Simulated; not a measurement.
# Eu3Ga8, a composed functional: a self-consistent calculation at fixed positions

Program: an electronic-structure code (development build), plane waves with its own PAW datasets. The cell matches entry 1524783 of the Crystallography Open Database, at 0.961 times its volume per atom.

## Input

Lengths are in Å, energies in eV and positions fractional. Keys for the starting density, mixing and convergence are left out.

```yaml
crystal:
  lattice:
    - [-2.17529303, 2.15900794, 12.75665265]
    - [2.17529303, -2.15900794, 12.75665265]
    - [2.17529303, 2.15900794, -12.75665265]
  atoms:
    - { symbol: Eu, position: [0.0, 0.0, 0.0] }
    - { symbol: Ga, position: [0.097, 0.597, 0.5] }
    - { symbol: Ga, position: [0.903, 0.403, 0.5] }
    - { symbol: Ga, position: [0.254, 0.254, 0.0] }
    - { symbol: Ga, position: [0.746, 0.746, 0.0] }
    - { symbol: Ga, position: [0.193, 0.693, 0.5] }
    - { symbol: Ga, position: [0.807, 0.307, 0.5] }
    - { symbol: Ga, position: [0.448, 0.448, 0.0] }
    - { symbol: Ga, position: [0.552, 0.552, 0.0] }
    - { symbol: Eu, position: [0.352, 0.852, 0.5] }
    - { symbol: Eu, position: [0.648, 0.148, 0.5] }
kpoints:
  mp_grid: { grid: [4, 4, 6], shift: [0.5, 0.5, 0.5] }
magnetization:
  spin_polarized: false
scf:
  occupations: { method: fermi_dirac }
  lower_state_search: "off"
hamiltonian:
  pseudopotentials: { kind: paw }
  xc: { exchange: rpw86, correlation: lyp }
basis:
  ecutwfc: 420
```

## Result

- Free energy: -56958.8383 eV per cell, -5178.0762 eV per atom (its zero depends on the PAW datasets)
- Energy extrapolated to zero smearing: -56958.2705 eV per cell
- Valence electrons: 155
- k-points at the start of the run: 48
- Spin: not polarised

Electrons near each atom are the smooth valence density's integral over a sphere (radii in Å: Eu 1.40, Ga 1.40). The spheres may overlap, only waves up to 11 Å⁻¹ are summed, and the values aren't ionic charges.

| Atom | Electrons |
|---|---|
| Eu 1 | 14.71 |
| Ga 2 | 12.27 |
| Ga 3 | 12.27 |
| Ga 4 | 12.18 |
| Ga 5 | 12.18 |
| Ga 6 | 12.30 |
| Ga 7 | 12.30 |
| Ga 8 | 12.22 |
| Ga 9 | 12.22 |
| Eu 10 | 14.76 |
| Eu 11 | 14.76 |

Long-wave Fourier components of the smooth valence density, as its integral over the cell times exp(-iG·r), in electrons:

| h k l | d, Å | Re | Im |
|---|---|---|---|
| 1 1 -1 | 12.757 | -8.52 | 0.00 |
| 2 2 -2 | 6.378 | 5.01 | 0.00 |
| 0 1 0 | 4.289 | -18.6 | 0.00 |
| 1 0 -1 | 4.289 | -18.6 | 0.00 |
| 0 1 -1 | 4.258 | 1.82 | 0.00 |
| 1 0 0 | 4.258 | 1.81 | 0.00 |
| 3 3 -3 | 4.252 | -5.08 | 0.00 |
| 1 2 -1 | 3.873 | 3.23 | 0.00 |
| 2 1 -2 | 3.873 | 3.23 | 0.00 |
| 1 2 -2 | 3.850 | 0.04 | 0.00 |
| 2 1 -1 | 3.850 | 0.04 | 0.00 |
| 2 3 -2 | 3.311 | 8.25 | 0.00 |
| 3 2 -3 | 3.311 | 8.25 | 0.00 |
| 2 3 -3 | 3.296 | 10.0 | 0.00 |

A later search on this cell and these settings reached a state 2.3 meV per atom lower, so the state above isn't the ground state.
